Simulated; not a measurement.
# Ga12Eu, PBE: a self-consistent calculation at fixed positions

Program: an electronic-structure code (development build), plane waves with its own PAW datasets. The system is an isolated atom, molecule or cluster in a periodic box.

## Input

Lengths are in Å, energies in eV and positions fractional. Keys for the starting density, mixing and convergence are left out.

```yaml
crystal:
  lattice:
    - [15.636973, 0.0, 0.0]
    - [0.0, 17.392332, 0.0]
    - [0.0, 0.0, 17.257961]
  atoms:
    - { symbol: Ga, position: [0.590412347, 0.484740819, 0.330311003] }
    - { symbol: Ga, position: [0.611460585, 0.649952459, 0.511179534] }
    - { symbol: Ga, position: [0.644451645, 0.399582305, 0.426173752] }
    - { symbol: Ga, position: [0.547178948, 0.318154636, 0.497873349] }
    - { symbol: Ga, position: [0.646130293, 0.564467359, 0.600046119] }
    - { symbol: Ga, position: [0.551354231, 0.49550883, 0.679368196] }
    - { symbol: Ga, position: [0.451828302, 0.503348772, 0.320631804] }
    - { symbol: Ga, position: [0.353869707, 0.434069228, 0.386401027] }
    - { symbol: Ga, position: [0.458712442, 0.681845364, 0.49683291] }
    - { symbol: Ga, position: [0.356813424, 0.607519708, 0.563439612] }
    - { symbol: Ga, position: [0.404463017, 0.34169453, 0.482540933] }
    - { symbol: Ga, position: [0.405869119, 0.513207159, 0.660217418] }
    - { symbol: Eu, position: [0.489648624, 0.505085807, 0.490810733], spin: 7 }
kpoints:
  mp_grid: { grid: [1, 1, 1], shift: [0.0, 0.0, 0.0] }
magnetization:
  spin_polarized: true
scf:
  occupations: { method: gaussian, width: 0.0459 }
hamiltonian:
  pseudopotentials: { kind: paw }
  xc: pbe
basis:
  ecutwfc: 420
```

## Result

- Free energy: -54149.5767 eV per cell, -4165.3521 eV per atom (its zero depends on the PAW datasets)
- Energy extrapolated to zero smearing: -54149.5767 eV per cell
- Valence electrons: 173
- k-points at the start of the run: 1
- Spin: collinear
- Total spin moment of the cell: about 11.0 μB

Electrons near each atom are the smooth valence density's integral over a sphere (radii in Å: Ga 1.40, Eu 1.40). The spheres may overlap, only waves up to 11 Å⁻¹ are summed, and the values aren't ionic charges. The spin moments are the program's own, from other spheres that don't overlap.

| Atom | Electrons | Spin moment, μB |
|---|---|---|
| Ga 1 | 12.06 | 0.04 |
| Ga 2 | 12.02 | 0.04 |
| Ga 3 | 11.90 | 0.03 |
| Ga 4 | 11.95 | 0.04 |
| Ga 5 | 12.06 | 0.04 |
| Ga 6 | 11.96 | 0.04 |
| Ga 7 | 12.17 | 0.06 |
| Ga 8 | 12.00 | 0.06 |
| Ga 9 | 11.92 | 0.06 |
| Ga 10 | 11.94 | 0.07 |
| Ga 11 | 11.96 | 0.05 |
| Ga 12 | 11.93 | 0.05 |
| Eu 13 | 14.90 | 6.93 |

Long-wave Fourier components of the smooth valence density, as its integral over the cell times exp(-iG·r), in electrons:

| h k l | d, Å | Re | Im |
|---|---|---|---|
| 0 1 0 | 17.392 | -137 | 0.24 |
| 0 0 1 | 17.258 | -135 | -3.89 |
| 1 0 0 | 15.637 | -138 | 0.45 |
| 0 1 1 | 12.251 | 85.1 | 2.29 |
| 0 1 -1 | 12.251 | 117 | -4.12 |
| 1 1 0 | 11.628 | 108 | -0.12 |
| 1 -1 0 | 11.628 | 110 | -0.62 |
| 1 0 1 | 11.588 | 107 | 2.92 |
| 1 0 -1 | 11.588 | 108 | -3.65 |
| 1 1 1 | 9.643 | -67.7 | -2.08 |
| 1 1 -1 | 9.643 | -89.5 | 3.04 |
| 1 -1 1 | 9.643 | -89.4 | -2.79 |
| 1 -1 -1 | 9.643 | -70.9 | 2.88 |
| 0 2 0 | 8.696 | 62.7 | -1.09 |

This state isn't known to be the ground state.
